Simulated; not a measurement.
# C2SiOH8, r2SCAN: a self-consistent calculation at fixed positions

Program: an electronic-structure code (development build), plane waves with its own PAW datasets. The system is an isolated atom, molecule or cluster in a periodic box.

## Input

Lengths are in Å, energies in eV and positions fractional. Keys for the starting density, mixing and convergence are left out.

```yaml
crystal:
  lattice:
    - [11.667631, 0.0, 0.0]
    - [0.0, 11.934046, 0.0]
    - [0.0, 0.0, 11.920877]
  atoms:
    - { symbol: C, position: [0.427454774, 0.449956218, 0.590676431] }
    - { symbol: Si, position: [0.456569164, 0.545716362, 0.478123011] }
    - { symbol: O, position: [0.581006751, 0.49867116, 0.408789574] }
    - { symbol: C, position: [0.573856835, 0.37988615, 0.391882764] }
    - { symbol: H, position: [0.350198251, 0.471494313, 0.638747515] }
    - { symbol: H, position: [0.411581536, 0.366731574, 0.5601222] }
    - { symbol: H, position: [0.49803975, 0.441515035, 0.657241321] }
    - { symbol: H, position: [0.484359856, 0.657619548, 0.524777941] }
    - { symbol: H, position: [0.362953415, 0.55091528, 0.405734775] }
    - { symbol: H, position: [0.491518429, 0.364076768, 0.342758679] }
    - { symbol: H, position: [0.562762765, 0.342380452, 0.463964264] }
    - { symbol: H, position: [0.649801749, 0.35398818, 0.345060536] }
kpoints:
  mp_grid: { grid: [1, 1, 1], shift: [0.0, 0.0, 0.0] }
magnetization:
  spin_polarized: false
scf:
  occupations: { method: gaussian, width: 0.022 }
  lower_state_search: "off"
hamiltonian:
  pseudopotentials: { kind: paw }
  xc: r2scan
basis:
  ecutwfc: 500
```

## Result

- Free energy: -1839.2452 eV per cell, -153.2704 eV per atom (its zero depends on the PAW datasets)
- Energy extrapolated to zero smearing: -1839.2452 eV per cell
- Valence electrons: 26
- k-points at the start of the run: 1
- Spin: not polarised

Electrons near each atom are the smooth valence density's integral over a sphere (radii in Å: C 1.06, Si 1.40, O 0.95, H 0.66). The spheres may overlap, only waves up to 11 Å⁻¹ are summed, and the values aren't ionic charges.

| Atom | Electrons |
|---|---|
| C 1 | 4.55 |
| Si 2 | 4.68 |
| O 3 | 5.89 |
| C 4 | 4.81 |
| H 5 | 0.86 |
| H 6 | 0.89 |
| H 7 | 0.80 |
| H 8 | 0.74 |
| H 9 | 0.80 |
| H 10 | 0.84 |
| H 11 | 1.05 |
| H 12 | 0.88 |

Long-wave Fourier components of the smooth valence density, as its integral over the cell times exp(-iG·r), in electrons:

| h k l | d, Å | Re | Im |
|---|---|---|---|
| 0 1 0 | 11.934 | -21.7 | -5.16 |
| 0 0 1 | 11.921 | -20.7 | -4.42 |
| 1 0 0 | 11.668 | -22.0 | 0.98 |
| 0 1 1 | 8.434 | 15.8 | 6.77 |
| 0 1 -1 | 8.434 | 18.8 | 0.16 |
| 1 1 0 | 8.343 | 19.8 | 3.79 |
| 1 -1 0 | 8.343 | 16.8 | -4.78 |
| 1 0 1 | 8.338 | 22.0 | 3.06 |
| 1 0 -1 | 8.338 | 13.2 | -4.19 |
| 1 1 1 | 6.835 | -18.2 | -7.16 |
| 1 1 -1 | 6.835 | -13.4 | 2.00 |
| 1 -1 1 | 6.835 | -18.5 | 2.27 |
| 1 -1 -1 | 6.835 | -8.61 | 4.03 |
| 0 2 0 | 5.967 | 12.2 | 6.93 |

This state isn't known to be the ground state.
